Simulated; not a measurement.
# Ba2I2F2, r2SCAN: a self-consistent calculation at fixed positions

Program: an electronic-structure code (development build), plane waves with its own PAW datasets. The cell is a known structure type with other elements put in, at an estimated volume. It was generated, and needn't be a real material.

## Input

Lengths are in Å, energies in eV and positions fractional. Keys for the starting density, mixing and convergence are left out.

```yaml
crystal:
  lattice:
    - [4.754997, 0.0, 0.0]
    - [0.0, 4.754997, 0.0]
    - [0.0, 0.0, 7.848698]
  atoms:
    - { symbol: Ba, position: [0.25, 0.25, 0.1911] }
    - { symbol: Ba, position: [0.75, 0.75, 0.8089] }
    - { symbol: I, position: [0.25, 0.25, 0.6497] }
    - { symbol: I, position: [0.75, 0.75, 0.3503] }
    - { symbol: F, position: [0.75, 0.25, 0.0] }
    - { symbol: F, position: [0.25, 0.75, 0.0] }
kpoints:
  mp_grid: { grid: [4, 4, 3], shift: [0.5, 0.5, 0.5] }
magnetization:
  spin_polarized: false
scf:
  occupations: { method: fermi_dirac, width: 0.0144 }
  lower_state_search: "off"
hamiltonian:
  pseudopotentials: { kind: paw }
  xc: r2scan
basis:
  ecutwfc: 500
```

## Result

- Free energy: -28617.6772 eV per cell, -4769.6129 eV per atom (its zero depends on the PAW datasets)
- Energy extrapolated to zero smearing: -28617.6772 eV per cell
- Valence electrons: 68
- k-points at the start of the run: 6
- Spin: not polarised

Electrons near each atom are the smooth valence density's integral over a sphere (radii in Å: Ba 1.40, I 1.40, F 0.96). The spheres may overlap, only waves up to 11 Å⁻¹ are summed, and the values aren't ionic charges.

| Atom | Electrons |
|---|---|
| Ba 1 | 7.29 |
| Ba 2 | 7.29 |
| I 3 | 15.18 |
| I 4 | 15.18 |
| F 5 | 6.70 |
| F 6 | 6.70 |

Long-wave Fourier components of the smooth valence density, as its integral over the cell times exp(-iG·r), in electrons:

| h k l | d, Å | Re | Im |
|---|---|---|---|
| 0 0 1 | 7.849 | 1.19 | 0.00 |
| 0 1 1 | 4.067 | 10.6 | 0.00 |
| 0 1 -1 | 4.067 | -10.6 | 0.00 |
| 1 0 1 | 4.067 | 10.6 | 0.00 |
| 1 0 -1 | 4.067 | -10.6 | 0.00 |
| 0 0 2 | 3.924 | -2.55 | 0.00 |
| 1 1 0 | 3.362 | -18.7 | 0.00 |
| 1 -1 0 | 3.362 | 18.7 | 0.00 |
| 1 1 1 | 3.091 | 21.0 | 0.00 |
| 1 1 -1 | 3.091 | 21.0 | 0.00 |
| 1 -1 1 | 3.091 | -21.0 | 0.00 |
| 1 -1 -1 | 3.091 | -21.0 | 0.00 |
| 0 1 2 | 3.027 | -24.1 | 0.00 |
| 0 1 -2 | 3.027 | 24.1 | 0.00 |

This state isn't known to be the ground state.
